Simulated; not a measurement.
# Nd2V2Si4, PBE: a self-consistent calculation at fixed positions

Program: an electronic-structure code (development build), plane waves with its own PAW datasets. The cell is a known structure type with other elements put in, at an estimated volume. It was generated, and needn't be a real material.

## Input

Lengths are in Å, energies in eV and positions fractional. Keys for the starting density, mixing and convergence are left out.

```yaml
crystal:
  lattice:
    - [4.14225168, 0.0, 0.0]
    - [2.07112584, -8.59374923, 0.0]
    - [0.0, 0.0, -4.06494072]
  atoms:
    - { symbol: Nd, position: [0.1043, 0.7914, 0.75], spin: 3.0 }
    - { symbol: Nd, position: [0.8957, 0.2086, 0.25], spin: 3.0 }
    - { symbol: V, position: [0.7502, 0.4996, 0.75], spin: 2.0 }
    - { symbol: V, position: [0.2498, 0.5004, 0.25], spin: 2.0 }
    - { symbol: Si, position: [0.464, 0.072, 0.75] }
    - { symbol: Si, position: [0.536, 0.928, 0.25] }
    - { symbol: Si, position: [0.319, 0.362, 0.75] }
    - { symbol: Si, position: [0.681, 0.638, 0.25] }
kpoints:
  mp_grid: { grid: [5, 2, 5], shift: [0.5, 0.0, 0.0] }
magnetization:
  spin_polarized: true
scf:
  occupations: { method: fermi_dirac }
hamiltonian:
  pseudopotentials: { kind: paw }
  xc: pbe
basis:
  ecutwfc: 420
```

## Result

- Free energy: -23034.0840 eV per cell, -2879.2605 eV per atom (its zero depends on the PAW datasets)
- Energy extrapolated to zero smearing: -23033.9343 eV per cell
- Valence electrons: 70
- k-points at the start of the run: 18
- Spin: collinear
- Total spin moment of the cell: about 6.4 μB

Electrons near each atom are the smooth valence density's integral over a sphere (radii in Å: Nd 1.40, V 1.40, Si 1.40). The spheres may overlap, only waves up to 11 Å⁻¹ are summed, and the values aren't ionic charges. The spin moments are the program's own, from other spheres that don't overlap.

| Atom | Electrons | Spin moment, μB |
|---|---|---|
| Nd 1 | 11.59 | 3.16 |
| Nd 2 | 11.59 | 3.16 |
| V 3 | 12.55 | -0.10 |
| V 4 | 12.55 | -0.10 |
| Si 5 | 3.51 | -0.01 |
| Si 6 | 3.51 | -0.01 |
| Si 7 | 3.88 | -0.01 |
| Si 8 | 3.88 | -0.01 |

Long-wave Fourier components of the smooth valence density, as its integral over the cell times exp(-iG·r), in electrons:

| h k l | d, Å | Re | Im |
|---|---|---|---|
| 0 1 0 | 8.594 | -16.3 | 0.00 |
| 0 2 0 | 4.297 | 6.43 | 0.00 |
| 1 0 0 | 4.027 | 8.58 | 0.00 |
| 1 1 0 | 4.027 | 8.58 | 0.00 |
| 0 1 1 | 3.675 | -11.6 | 0.00 |
| 0 1 -1 | 3.675 | 11.6 | 0.00 |
| 1 2 0 | 3.357 | -5.17 | 0.00 |
| 1 -1 0 | 3.357 | -5.16 | 0.00 |
| 0 2 1 | 2.953 | -6.90 | 0.00 |
| 0 2 -1 | 2.953 | 6.90 | 0.00 |
| 0 3 0 | 2.865 | -22.6 | 0.00 |
| 1 0 1 | 2.861 | -6.46 | 0.00 |
| 1 0 -1 | 2.861 | 6.46 | 0.00 |
| 1 1 1 | 2.861 | 6.46 | 0.00 |

This state isn't known to be the ground state. An open f shell has many self-consistent states, and a run often ends in a higher one.
